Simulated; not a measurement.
# As6Ti8, a composed functional: a self-consistent calculation at fixed positions

Program: an electronic-structure code (development build), plane waves with its own PAW datasets. The cell is a known structure type with other elements put in, at an estimated volume. It was generated, and needn't be a real material.

## Input

Lengths are in Å, energies in eV and positions fractional. Keys for the starting density, mixing and convergence are left out.

```yaml
crystal:
  lattice:
    - [0.0, 3.470975, 0.0]
    - [7.020674, -1.735488, 0.0]
    - [1.724142, 0.0, -9.283621]
  atoms:
    - { symbol: As, position: [0.06945, 0.1389, 0.73377] }
    - { symbol: As, position: [0.93055, 0.8611, 0.26623] }
    - { symbol: Ti, position: [0.0, 0.0, 0.0] }
    - { symbol: As, position: [0.82122, 0.64244, 0.65173] }
    - { symbol: As, position: [0.17878, 0.35756, 0.34827] }
    - { symbol: Ti, position: [0.0, 0.0, 0.5] }
    - { symbol: Ti, position: [0.4382, 0.8764, 0.72691] }
    - { symbol: Ti, position: [0.5618, 0.1236, 0.27309] }
    - { symbol: Ti, position: [0.22512, 0.45024, 0.82253] }
    - { symbol: Ti, position: [0.77488, 0.54976, 0.17747] }
    - { symbol: As, position: [0.35916, 0.71832, 0.98957] }
    - { symbol: As, position: [0.64084, 0.28168, 0.01043] }
    - { symbol: Ti, position: [0.65796, 0.31592, 0.5556] }
    - { symbol: Ti, position: [0.34204, 0.68408, 0.4444] }
kpoints:
  mp_grid: { grid: [5, 3, 2], shift: [0.0, 0.0, 0.0] }
magnetization:
  spin_polarized: false
scf:
  occupations: { method: gaussian, width: 0.0869 }
  lower_state_search: "off"
hamiltonian:
  pseudopotentials: { kind: paw }
  xc: { exchange: { b88: 0.32, pbe: 0.68 }, correlation: pbesol }
basis:
  ecutwfc: 420
```

## Result

- Free energy: -49247.7364 eV per cell, -3517.6955 eV per atom (its zero depends on the PAW datasets)
- Energy extrapolated to zero smearing: -49247.7124 eV per cell
- Valence electrons: 186
- k-points at the start of the run: 16
- Spin: not polarised

Electrons near each atom are the smooth valence density's integral over a sphere (radii in Å: As 1.40, Ti 1.40). The spheres may overlap, only waves up to 11 Å⁻¹ are summed, and the values aren't ionic charges.

| Atom | Electrons |
|---|---|
| As 1 | 14.59 |
| As 2 | 14.59 |
| Ti 3 | 11.02 |
| As 4 | 14.56 |
| As 5 | 14.56 |
| Ti 6 | 11.25 |
| Ti 7 | 11.21 |
| Ti 8 | 11.21 |
| Ti 9 | 11.07 |
| Ti 10 | 11.07 |
| As 11 | 14.35 |
| As 12 | 14.35 |
| Ti 13 | 11.07 |
| Ti 14 | 11.07 |

Long-wave Fourier components of the smooth valence density, as its integral over the cell times exp(-iG·r), in electrons:

| h k l | d, Å | Re | Im |
|---|---|---|---|
| 0 0 1 | 9.284 | -5.51 | 0.00 |
| 0 1 0 | 6.903 | 2.85 | 0.00 |
| 0 1 1 | 6.098 | -0.92 | 0.00 |
| 0 1 -1 | 5.111 | 0.08 | 0.00 |
| 0 0 2 | 4.642 | -4.14 | 0.00 |
| 0 1 2 | 4.226 | 4.17 | 0.00 |
| 0 1 -2 | 3.562 | -11.7 | 0.00 |
| 0 2 0 | 3.451 | -10.3 | 0.00 |
| 0 2 1 | 3.447 | 9.70 | 0.00 |
| 1 -1 0 | 3.366 | 10.1 | 0.00 |
| 1 0 0 | 3.366 | 10.1 | 0.00 |
| 1 -1 -1 | 3.211 | 0.07 | 0.00 |
| 1 0 1 | 3.211 | 0.07 | 0.00 |
| 1 0 -1 | 3.120 | -18.6 | 0.00 |

This state isn't known to be the ground state.
